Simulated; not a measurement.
# Bi2O4Br2Sr2, r2SCAN: a self-consistent calculation at fixed positions

Program: an electronic-structure code (development build), plane waves with its own PAW datasets. The cell is a slab in vacuum. It was generated, and needn't be a real material.

## Input

Lengths are in Å, energies in eV and positions fractional. Keys for the starting density, mixing and convergence are left out.

```yaml
crystal:
  lattice:
    - [10.543609, 0.0, 0.0]
    - [0.075505, 5.59965, 0.0]
    - [0.0, 0.0, 18.9081389]
  atoms:
    - { symbol: Bi, position: [0.193023, 0.763272, 0.55045814] }
    - { symbol: Bi, position: [0.272726, 0.252002, 0.45843496] }
    - { symbol: O, position: [0.333284, 0.980865, 0.54155118] }
    - { symbol: O, position: [0.096485, 0.553297, 0.45096154] }
    - { symbol: O, position: [0.09899, 0.014864, 0.44954186] }
    - { symbol: O, position: [0.330559, 0.491323, 0.53930941] }
    - { symbol: Br, position: [0.803658, 0.72257, 0.54225309] }
    - { symbol: Br, position: [0.585467, 0.296418, 0.45675908] }
    - { symbol: Sr, position: [0.527791, 0.696454, 0.52108346] }
    - { symbol: Sr, position: [0.943361, 0.281928, 0.46461615] }
kpoints:
  mp_grid: { grid: [2, 3, 1], shift: [0.5, 0.0, 0.0] }
magnetization:
  spin_polarized: false
scf:
  occupations: { method: gaussian, width: 0.0163 }
  lower_state_search: "off"
hamiltonian:
  pseudopotentials: { kind: paw }
  xc: r2scan
efield:
  axis: 3
  dipole_correction: true
basis:
  ecutwfc: 500
```

## Result

- Free energy: -39797.1100 eV per cell, -3979.7110 eV per atom (its zero depends on the PAW datasets)
- Energy extrapolated to zero smearing: -39797.1100 eV per cell
- Valence electrons: 88
- k-points at the start of the run: 3
- Spin: not polarised

Electrons near each atom are the smooth valence density's integral over a sphere (radii in Å: Bi 1.40, O 0.95, Br 1.40, Sr 1.40). The spheres may overlap, only waves up to 11 Å⁻¹ are summed, and the values aren't ionic charges.

| Atom | Electrons |
|---|---|
| Bi 1 | 12.96 |
| Bi 2 | 12.72 |
| O 3 | 5.75 |
| O 4 | 5.56 |
| O 5 | 5.59 |
| O 6 | 5.73 |
| Br 7 | 6.12 |
| Br 8 | 6.19 |
| Sr 9 | 8.09 |
| Sr 10 | 8.17 |

Long-wave Fourier components of the smooth valence density, as the integral over the cell of the density times exp(-iG·r), in electrons:

| h k l | d, Å | Re | Im |
|---|---|---|---|
| 0 0 1 | 18.908 | -83.5 | -0.82 |
| 1 0 0 | 10.543 | 3.02 | -29.8 |
| 0 0 2 | 9.454 | 70.9 | 1.51 |
| 1 0 1 | 9.208 | -1.92 | 24.8 |
| 1 0 -1 | 9.208 | -3.20 | 31.6 |
| 1 0 2 | 7.038 | 0.08 | -17.0 |
| 1 0 -2 | 7.038 | 2.48 | -30.1 |
| 0 0 3 | 6.303 | -53.0 | -1.98 |
| 0 1 0 | 5.600 | -5.47 | 1.62 |
| 1 0 3 | 5.410 | 2.16 | 7.47 |
| 1 0 -3 | 5.410 | -1.09 | 26.1 |
| 0 1 1 | 5.369 | -6.33 | -0.98 |
| 0 1 -1 | 5.369 | 16.9 | -1.92 |
| 2 0 0 | 5.271 | -11.3 | -4.64 |

This state isn't known to be the ground state.
